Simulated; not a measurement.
# AuP, RPBE: a self-consistent calculation at fixed positions

Program: an electronic-structure code (development build), plane waves with its own PAW datasets. The system is an isolated atom, molecule or cluster in a periodic box.

## Input

Lengths are in Å, energies in eV and positions fractional. Keys for the starting density, mixing and convergence are left out.

```yaml
crystal:
  lattice:
    - [9.499576, 0.0, 0.0]
    - [0.0, 11.970843, 0.0]
    - [0.0, 0.0, 12.969347]
  atoms:
    - { symbol: Au, position: [0.738718, 0.916074, 0.771721] }
    - { symbol: P, position: [0.837886, 0.127464, 0.923609] }
kpoints:
  mp_grid: { grid: [1, 1, 1], shift: [0.0, 0.0, 0.0] }
magnetization:
  spin_polarized: false
scf:
  occupations: { method: fermi_dirac }
  lower_state_search: "off"
hamiltonian:
  pseudopotentials: { kind: paw }
  xc: rpbe
basis:
  ecutwfc: 420
```

## Result

- Free energy: -13916.5278 eV per cell, -6958.2639 eV per atom (its zero depends on the PAW datasets)
- Energy extrapolated to zero smearing: -13916.3873 eV per cell
- Valence electrons: 24
- k-points at the start of the run: 1
- Spin: not polarised

Electrons near each atom are the smooth valence density's integral over a sphere (radii in Å: Au 1.40, P 1.39). The spheres may overlap, only waves up to 11 Å⁻¹ are summed, and the values aren't ionic charges.

| Atom | Electrons |
|---|---|
| Au 1 | 17.54 |
| P 2 | 3.66 |

Long-wave Fourier components of the smooth valence density, as its integral over the cell times exp(-iG·r), in electrons:

| h k l | d, Å | Re | Im |
|---|---|---|---|
| 0 0 1 | 12.969 | 6.70 | 20.5 |
| 0 1 0 | 11.971 | 19.2 | 5.89 |
| 1 0 0 | 9.500 | 1.07 | 21.7 |
| 0 1 1 | 8.796 | -2.58 | 15.2 |
| 0 1 -1 | 8.796 | 12.2 | -18.2 |
| 1 0 1 | 7.664 | -17.2 | 5.37 |
| 1 0 -1 | 7.664 | 20.7 | 5.75 |
| 1 1 0 | 7.441 | -5.74 | 15.4 |
| 1 -1 0 | 7.441 | 6.65 | 19.6 |
| 0 0 2 | 6.485 | -14.1 | 7.84 |
| 1 1 1 | 6.454 | -12.3 | -4.95 |
| 1 1 -1 | 6.454 | 16.3 | 10.3 |
| 1 -1 1 | 6.454 | -16.6 | 12.4 |
| 1 -1 -1 | 6.454 | 17.0 | -1.50 |

This state isn't known to be the ground state.
